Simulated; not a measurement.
# Cs2InAgCl6, r2SCAN0: a self-consistent calculation at fixed positions

Program: an electronic-structure code (development build), plane waves with its own PAW datasets. The cell is strained, with displaced atoms. It was generated, and needn't be a real material.

## Input

Lengths are in Å, energies in eV and positions fractional. Keys for the starting density, mixing and convergence are left out.

```yaml
crystal:
  lattice:
    - [-0.054276, 5.058241, 5.090506]
    - [5.043052, -0.038009, 5.074239]
    - [5.026089, 5.025012, -0.021047]
  atoms:
    - { symbol: Cs, position: [0.271743, 0.223336, 0.232552] }
    - { symbol: Cs, position: [0.728316, 0.751895, 0.715689] }
    - { symbol: In, position: [0.991058, 0.987578, 0.980313] }
    - { symbol: Ag, position: [0.469097, 0.530673, 0.458705] }
    - { symbol: Cl, position: [0.751326, 0.206433, 0.321566] }
    - { symbol: Cl, position: [0.26664, 0.712151, 0.268916] }
    - { symbol: Cl, position: [0.194078, 0.827937, 0.775412] }
    - { symbol: Cl, position: [0.71656, 0.280324, 0.79827] }
    - { symbol: Cl, position: [0.188484, 0.24088, 0.785246] }
    - { symbol: Cl, position: [0.729831, 0.703824, 0.285123] }
kpoints:
  mp_grid: { grid: [2, 2, 2], shift: [0, 0, 0] }
magnetization:
  spin_polarized: false
scf:
  occupations: { method: fermi_dirac }
hamiltonian:
  pseudopotentials: { kind: paw }
  xc: r2scan0
basis:
  ecutwfc: 500
```

## Result

The hybrid ran on the mesh above. Its free energy and density were then corrected to a 3×3×3 mesh, by adding the change that an r2SCAN run showed between the two meshes.

- Free energy: -31097.4074 eV per cell, -3109.7407 eV per atom (its zero depends on the PAW datasets)
- Valence electrons: 92
- k-points at the start of the run: 8
- Spin: not polarised

Electrons near each atom are the smooth valence density's integral over a sphere (radii in Å: Cs 1.40, In 1.40, Ag 1.40, Cl 1.28). The spheres may overlap, only waves up to 11 Å⁻¹ are summed, and the values aren't ionic charges.

| Atom | Electrons |
|---|---|
| Cs 1 | 6.69 |
| Cs 2 | 6.71 |
| In 3 | 12.17 |
| Ag 4 | 18.62 |
| Cl 5 | 6.28 |
| Cl 6 | 6.66 |
| Cl 7 | 6.83 |
| Cl 8 | 6.32 |
| Cl 9 | 6.35 |
| Cl 10 | 6.36 |

Long-wave Fourier components of the smooth valence density, as its integral over the cell times exp(-iG·r), in electrons:

| h k l | d, Å | Re | Im |
|---|---|---|---|
| 1 0 0 | 5.896 | -5.77 | -1.90 |
| 0 1 0 | 5.871 | -4.10 | 3.30 |
| 0 0 1 | 5.845 | -6.81 | -2.94 |
| 1 1 1 | 5.812 | -2.03 | -1.83 |
| 1 1 0 | 5.093 | 26.5 | -2.65 |
| 0 1 1 | 5.061 | 26.4 | 2.18 |
| 1 0 1 | 5.060 | 23.7 | 7.80 |
| 1 -1 0 | 3.604 | 22.6 | 2.96 |
| 1 0 -1 | 3.603 | 23.3 | -8.74 |
| 0 1 -1 | 3.591 | 20.0 | -11.2 |
| 2 1 1 | 3.588 | 20.5 | 6.96 |
| 1 2 1 | 3.577 | 22.3 | 4.84 |
| 1 1 2 | 3.554 | 20.6 | 20.6 |
| 2 1 0 | 3.077 | -5.69 | -1.90 |

This state isn't known to be the ground state.
